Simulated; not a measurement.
# Mn2K2P2, PBE: a self-consistent calculation at fixed positions

Program: an electronic-structure code (development build), plane waves with its own PAW datasets. The cell is disordered. It was generated, and needn't be a real material.

## Input

Lengths are in Å, energies in eV and positions fractional. Keys for the starting density, mixing and convergence are left out.

```yaml
crystal:
  lattice:
    - [5.244965, -0.504026, 0.017811]
    - [-0.628172, 5.012664, -0.269773]
    - [-0.038404, 0.190455, 5.604307]
  atoms:
    - { symbol: Mn, position: [0.330996, 0.192835, 0.588471] }
    - { symbol: Mn, position: [0.331637, 0.761678, 0.874555] }
    - { symbol: K, position: [0.762146, 0.880288, 0.483599] }
    - { symbol: K, position: [0.630932, 0.341532, 0.069274] }
    - { symbol: P, position: [0.968232, 0.4336, 0.656049] }
    - { symbol: P, position: [0.247419, 0.570975, 0.329224] }
kpoints:
  mp_grid: { grid: [4, 4, 3], shift: [0.5, 0.0, 0.5] }
magnetization:
  spin_polarized: false
scf:
  occupations: { method: fermi_dirac }
  lower_state_search: "off"
hamiltonian:
  pseudopotentials: { kind: paw }
  xc: pbe
basis:
  ecutwfc: 420
```

## Result

- Free energy: -12378.4815 eV per cell, -2063.0802 eV per atom (its zero depends on the PAW datasets)
- Energy extrapolated to zero smearing: -12378.2686 eV per cell
- Valence electrons: 58
- k-points at the start of the run: 24
- Spin: not polarised

Electrons near each atom are the smooth valence density's integral over a sphere (radii in Å: Mn 1.40, K 1.40, P 1.39). The spheres may overlap, only waves up to 11 Å⁻¹ are summed, and the values aren't ionic charges.

| Atom | Electrons |
|---|---|
| Mn 1 | 14.13 |
| Mn 2 | 14.04 |
| K 3 | 7.98 |
| K 4 | 7.94 |
| P 5 | 4.41 |
| P 6 | 4.35 |

Long-wave Fourier components of the smooth valence density, as its integral over the cell times exp(-iG·r), in electrons:

| h k l | d, Å | Re | Im |
|---|---|---|---|
| 0 0 1 | 5.606 | -6.49 | 12.6 |
| 1 0 0 | 5.141 | -13.4 | -13.5 |
| 0 1 0 | 4.936 | 0.45 | -0.22 |
| 1 -1 0 | 4.028 | -3.98 | -2.81 |
| 1 0 -1 | 3.810 | -17.2 | 3.71 |
| 1 0 1 | 3.769 | 7.59 | -2.89 |
| 0 1 -1 | 3.743 | -5.46 | 4.98 |
| 0 1 1 | 3.667 | -10.0 | 12.6 |
| 1 -1 1 | 3.284 | -16.1 | -3.34 |
| 1 -1 -1 | 3.258 | -17.1 | 4.75 |
| 1 1 0 | 3.225 | -0.56 | 1.36 |
| 1 1 -1 | 2.821 | 16.0 | -5.61 |
| 0 0 2 | 2.803 | 10.4 | -1.69 |
| 1 1 1 | 2.771 | 27.1 | -10.5 |

This state isn't known to be the ground state.
